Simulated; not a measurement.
# Ba2O5NaOs, r2SCAN: a self-consistent calculation at fixed positions

Program: an electronic-structure code (development build), plane waves with its own PAW datasets. The cell is a crystal's, with a point defect. It was generated, and needn't be a real material.

## Input

Lengths are in Å, energies in eV and positions fractional. Keys for the starting density, mixing and convergence are left out.

```yaml
crystal:
  lattice:
    - [-0.168691, 4.237211, 4.40762]
    - [4.068633, 0.117747, 4.121182]
    - [4.120105, 4.002245, 0.066275]
  atoms:
    - { symbol: Ba, position: [0.25136, 0.247455, 0.268915] }
    - { symbol: Ba, position: [0.747339, 0.737997, 0.779229] }
    - { symbol: O, position: [0.78272, 0.234553, 0.199148] }
    - { symbol: O, position: [0.215727, 0.790746, 0.227371] }
    - { symbol: O, position: [0.216755, 0.76548, 0.781402] }
    - { symbol: O, position: [0.214568, 0.220381, 0.775638] }
    - { symbol: O, position: [0.783306, 0.77816, 0.222504] }
    - { symbol: Na, position: [0.501647, 0.514018, 0.490685] }
    - { symbol: Os, position: [0.987442, 0.026958, 0.984013] }
kpoints:
  mp_grid: { grid: [4, 4, 4], shift: [0.5, 0.0, 0.5] }
magnetization:
  spin_polarized: false
scf:
  occupations: { method: fermi_dirac }
  lower_state_search: "off"
hamiltonian:
  pseudopotentials: { kind: paw }
  xc: r2scan
basis:
  ecutwfc: 500
```

## Result

- Free energy: -27661.9018 eV per cell, -3073.5446 eV per atom (its zero depends on the PAW datasets)
- Energy extrapolated to zero smearing: -27661.7745 eV per cell
- Valence electrons: 75
- k-points at the start of the run: 32
- Spin: not polarised

Electrons near each atom are the smooth valence density's integral over a sphere (radii in Å: Ba 1.40, O 0.95, Na 1.40, Os 1.40). The spheres may overlap, only waves up to 11 Å⁻¹ are summed, and the values aren't ionic charges.

| Atom | Electrons |
|---|---|
| Ba 1 | 7.36 |
| Ba 2 | 7.37 |
| O 3 | 5.83 |
| O 4 | 5.69 |
| O 5 | 5.71 |
| O 6 | 5.80 |
| O 7 | 5.72 |
| Na 8 | 8.48 |
| Os 9 | 16.19 |

Long-wave Fourier components of the smooth valence density, as its integral over the cell times exp(-iG·r), in electrons:

| h k l | d, Å | Re | Im |
|---|---|---|---|
| 1 0 0 | 5.062 | 10.5 | -4.44 |
| 1 1 1 | 4.800 | 9.34 | -4.81 |
| 0 0 1 | 4.691 | 10.1 | -4.49 |
| 0 1 0 | 4.622 | 8.25 | 4.06 |
| 1 1 0 | 4.215 | 14.0 | -2.65 |
| 0 1 1 | 4.173 | 14.0 | -0.92 |
| 1 0 1 | 4.049 | 23.9 | 3.02 |
| 2 1 1 | 3.051 | 19.2 | -1.14 |
| 1 0 -1 | 3.044 | 10.4 | 1.17 |
| 1 -1 0 | 2.943 | 18.0 | 0.47 |
| 1 2 1 | 2.894 | 8.93 | -3.97 |
| 1 1 2 | 2.870 | 17.5 | -2.31 |
| 0 1 -1 | 2.805 | 16.6 | -0.87 |
| 2 1 0 | 2.637 | 0.40 | -3.52 |

This state isn't known to be the ground state.
